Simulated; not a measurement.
# MnTaSr2O6, PBE: a self-consistent calculation at fixed positions

Program: an electronic-structure code (development build), plane waves with its own PAW datasets. The cell is a known structure type with other elements put in, at an estimated volume. It was generated, and needn't be a real material.

## Input

Lengths are in Å, energies in eV and positions fractional. Keys for the starting density, mixing and convergence are left out.

```yaml
crystal:
  lattice:
    - [0.0, 3.96142525, 3.96142525]
    - [3.96142525, 0.0, 3.96142525]
    - [3.96142525, 3.96142525, 0.0]
  atoms:
    - { symbol: Mn, position: [0.0, 0.0, 0.0], spin: 4.0 }
    - { symbol: Ta, position: [0.5, 0.5, 0.5] }
    - { symbol: Sr, position: [0.25, 0.25, 0.25] }
    - { symbol: Sr, position: [0.75, 0.75, 0.75] }
    - { symbol: O, position: [0.751172227, 0.248827773, 0.248827773] }
    - { symbol: O, position: [0.248827773, 0.751172227, 0.751172227] }
    - { symbol: O, position: [0.248827773, 0.751172227, 0.248827773] }
    - { symbol: O, position: [0.751172227, 0.248827773, 0.751172227] }
    - { symbol: O, position: [0.248827773, 0.248827773, 0.751172227] }
    - { symbol: O, position: [0.751172227, 0.751172227, 0.248827773] }
kpoints:
  mp_grid: { grid: [4, 4, 4], shift: [0.0, 0.0, 0.0] }
magnetization:
  spin_polarized: true
scf:
  occupations: { method: fermi_dirac, width: 0.0301 }
hamiltonian:
  pseudopotentials: { kind: paw }
  xc: pbe
basis:
  ecutwfc: 420
```

## Result

- Free energy: -24336.1220 eV per cell, -2433.6122 eV per atom (its zero depends on the PAW datasets)
- Energy extrapolated to zero smearing: -24336.1141 eV per cell
- Valence electrons: 84
- k-points at the start of the run: 8
- Spin: collinear
- Total spin moment of the cell: about 3.6 μB

Electrons near each atom are the smooth valence density's integral over a sphere (radii in Å: Mn 1.40, Ta 1.40, Sr 1.40, O 0.95). The spheres may overlap, only waves up to 11 Å⁻¹ are summed, and the values aren't ionic charges. The spin moments are the program's own, from other spheres that don't overlap.

| Atom | Electrons | Spin moment, μB |
|---|---|---|
| Mn 1 | 15.22 | 2.96 |
| Ta 2 | 11.98 | 0.01 |
| Sr 3 | 8.03 | 0.00 |
| Sr 4 | 8.03 | 0.00 |
| O 5 | 5.74 | 0.03 |
| O 6 | 5.74 | 0.03 |
| O 7 | 5.74 | 0.03 |
| O 8 | 5.74 | 0.03 |
| O 9 | 5.74 | 0.03 |
| O 10 | 5.74 | 0.03 |

Long-wave Fourier components of the smooth valence density, as its integral over the cell times exp(-iG·r), in electrons:

| h k l | d, Å | Re | Im |
|---|---|---|---|
| 0 1 0 | 4.574 | 3.43 | 0.00 |
| 1 0 0 | 4.574 | 3.43 | 0.00 |
| 1 1 1 | 4.574 | 3.43 | 0.00 |
| 0 0 1 | 4.574 | 3.43 | 0.00 |
| 1 1 0 | 3.961 | 18.2 | 0.00 |
| 0 1 1 | 3.961 | 18.2 | 0.00 |
| 1 0 1 | 3.961 | 18.2 | 0.00 |
| 1 -1 0 | 2.801 | 15.6 | 0.00 |
| 0 1 -1 | 2.801 | 15.6 | 0.00 |
| 1 0 -1 | 2.801 | 15.6 | 0.00 |
| 1 2 1 | 2.801 | 15.6 | 0.00 |
| 2 1 1 | 2.801 | 15.6 | 0.00 |
| 1 1 2 | 2.801 | 15.6 | 0.00 |
| 1 2 0 | 2.389 | 3.97 | 0.00 |

This state isn't known to be the ground state.
